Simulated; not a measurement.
# Te2LaCu, PBE: a self-consistent calculation at fixed positions

Program: an electronic-structure code (development build), plane waves with its own PAW datasets. The cell is a known structure type with other elements put in, at an estimated volume. It was generated, and needn't be a real material.

## Input

Lengths are in Å, energies in eV and positions fractional. Keys for the starting density, mixing and convergence are left out.

```yaml
crystal:
  lattice:
    - [4.286416, 0.0, 0.0]
    - [0.0, 4.286416, 0.0]
    - [0.0, 0.0, 6.061914]
  atoms:
    - { symbol: Te, position: [0.0, 0.0, 0.0] }
    - { symbol: Te, position: [0.5, 0.5, 0.5] }
    - { symbol: La, position: [0.0, 0.0, 0.5] }
    - { symbol: Cu, position: [0.5, 0.5, 0.0] }
kpoints:
  mp_grid: { grid: [4, 4, 3], shift: [0.0, 0.0, 0.0] }
magnetization:
  spin_polarized: false
scf:
  occupations: { method: fermi_dirac, width: 0.1455 }
  lower_state_search: "off"
hamiltonian:
  pseudopotentials: { kind: paw }
  xc: pbe
basis:
  ecutwfc: 420
```

## Result

- Free energy: -26837.7160 eV per cell, -6709.4290 eV per atom (its zero depends on the PAW datasets)
- Energy extrapolated to zero smearing: -26837.6810 eV per cell
- Valence electrons: 62
- k-points at the start of the run: 12
- Spin: not polarised

Electrons near each atom are the smooth valence density's integral over a sphere (radii in Å: Te 1.40, La 1.40, Cu 1.40). The spheres may overlap, only waves up to 11 Å⁻¹ are summed, and the values aren't ionic charges.

| Atom | Electrons |
|---|---|
| Te 1 | 14.16 |
| Te 2 | 14.33 |
| La 3 | 8.33 |
| Cu 4 | 18.03 |

Long-wave Fourier components of the smooth valence density, as the integral over the cell of the density times exp(-iG·r), in electrons:

| h k l | d, Å | Re | Im |
|---|---|---|---|
| 0 0 1 | 6.062 | 9.44 | 0.00 |
| 0 1 0 | 4.286 | -10.1 | 0.00 |
| 1 0 0 | 4.286 | -10.1 | 0.00 |
| 0 1 1 | 3.500 | 0.78 | 0.00 |
| 0 1 -1 | 3.500 | 0.78 | 0.00 |
| 1 0 1 | 3.500 | 0.78 | 0.00 |
| 1 0 -1 | 3.500 | 0.78 | 0.00 |
| 0 0 2 | 3.031 | 37.7 | 0.00 |
| 1 1 0 | 3.031 | 37.7 | 0.00 |
| 1 -1 0 | 3.031 | 37.7 | 0.00 |
| 1 1 1 | 2.711 | 10.5 | 0.00 |
| 1 1 -1 | 2.711 | 10.5 | 0.00 |
| 1 -1 1 | 2.711 | 10.5 | 0.00 |
| 1 -1 -1 | 2.711 | 10.5 | 0.00 |

This state isn't known to be the ground state.
